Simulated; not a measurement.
# Cu2F4, a composed functional: a self-consistent calculation at fixed positions

Program: an electronic-structure code (development build), plane waves with its own PAW datasets. The cell is strained, with displaced atoms. It was generated, and needn't be a real material.

## Input

Lengths are in Å, energies in eV and positions fractional. Keys for the starting density, mixing and convergence are left out.

```yaml
crystal:
  lattice:
    - [3.306399, -0.10225, -0.071266]
    - [-0.141185, 4.645975, 0.013141]
    - [0.439254, -0.003438, 4.557976]
  atoms:
    - { symbol: Cu, position: [0.97062, 0.007325, 0.989091], spin: 1.0 }
    - { symbol: Cu, position: [0.531217, 0.528602, 0.504144], spin: -1.0 }
    - { symbol: F, position: [0.930996, 0.285613, 0.316547] }
    - { symbol: F, position: [0.508807, 0.774096, 0.203632] }
    - { symbol: F, position: [0.053131, 0.712716, 0.674793] }
    - { symbol: F, position: [0.459349, 0.181951, 0.818276] }
kpoints:
  mp_grid: { grid: [6, 4, 4], shift: [0, 0, 0] }
magnetization:
  spin_polarized: true
scf:
  occupations: { method: fermi_dirac }
hamiltonian:
  pseudopotentials: { kind: paw }
  xc: { exchange: pbe, correlation: pbe, exx: { coeff: 0.09 } }
basis:
  ecutwfc: 420
```

## Result

- Free energy: -16480.8665 eV per cell, -2746.8111 eV per atom (its zero depends on the PAW datasets)
- Energy extrapolated to zero smearing: -16480.8664 eV per cell
- Valence electrons: 66
- k-points at the start of the run: 52
- Spin: collinear
- Total spin moment of the cell: about 0.0 μB

Electrons near each atom are the smooth valence density's integral over a sphere (radii in Å: Cu 1.40, F 0.96). The spheres may overlap, only waves up to 11 Å⁻¹ are summed, and the values aren't ionic charges. The spin moments are the program's own, from other spheres that don't overlap.

| Atom | Electrons | Spin moment, μB |
|---|---|---|
| Cu 1 | 18.66 | 0.74 |
| Cu 2 | 18.88 | -0.72 |
| F 3 | 6.72 | 0.01 |
| F 4 | 6.75 | -0.03 |
| F 5 | 6.74 | 0.00 |
| F 6 | 6.74 | 0.03 |

Long-wave Fourier components of the smooth valence density, as its integral over the cell times exp(-iG·r), in electrons:

| h k l | d, Å | Re | Im |
|---|---|---|---|
| 0 1 0 | 4.639 | 0.96 | 2.65 |
| 0 0 1 | 4.566 | -1.05 | 1.06 |
| 1 0 0 | 3.293 | -0.61 | 5.03 |
| 0 1 1 | 3.260 | 31.8 | -2.18 |
| 0 1 -1 | 3.248 | 31.6 | -6.10 |
| 1 0 1 | 2.771 | 24.2 | 0.31 |
| 1 -1 0 | 2.767 | 19.9 | 2.72 |
| 1 1 0 | 2.611 | 23.2 | -4.00 |
| 1 0 -1 | 2.581 | 14.3 | -1.74 |
| 1 -1 1 | 2.432 | 17.1 | 4.12 |
| 1 1 1 | 2.329 | -17.0 | 5.24 |
| 0 2 0 | 2.320 | 8.75 | -7.81 |
| 1 -1 -1 | 2.305 | -13.6 | 1.55 |
| 0 0 2 | 2.283 | 12.5 | 1.70 |

This state isn't known to be the ground state.
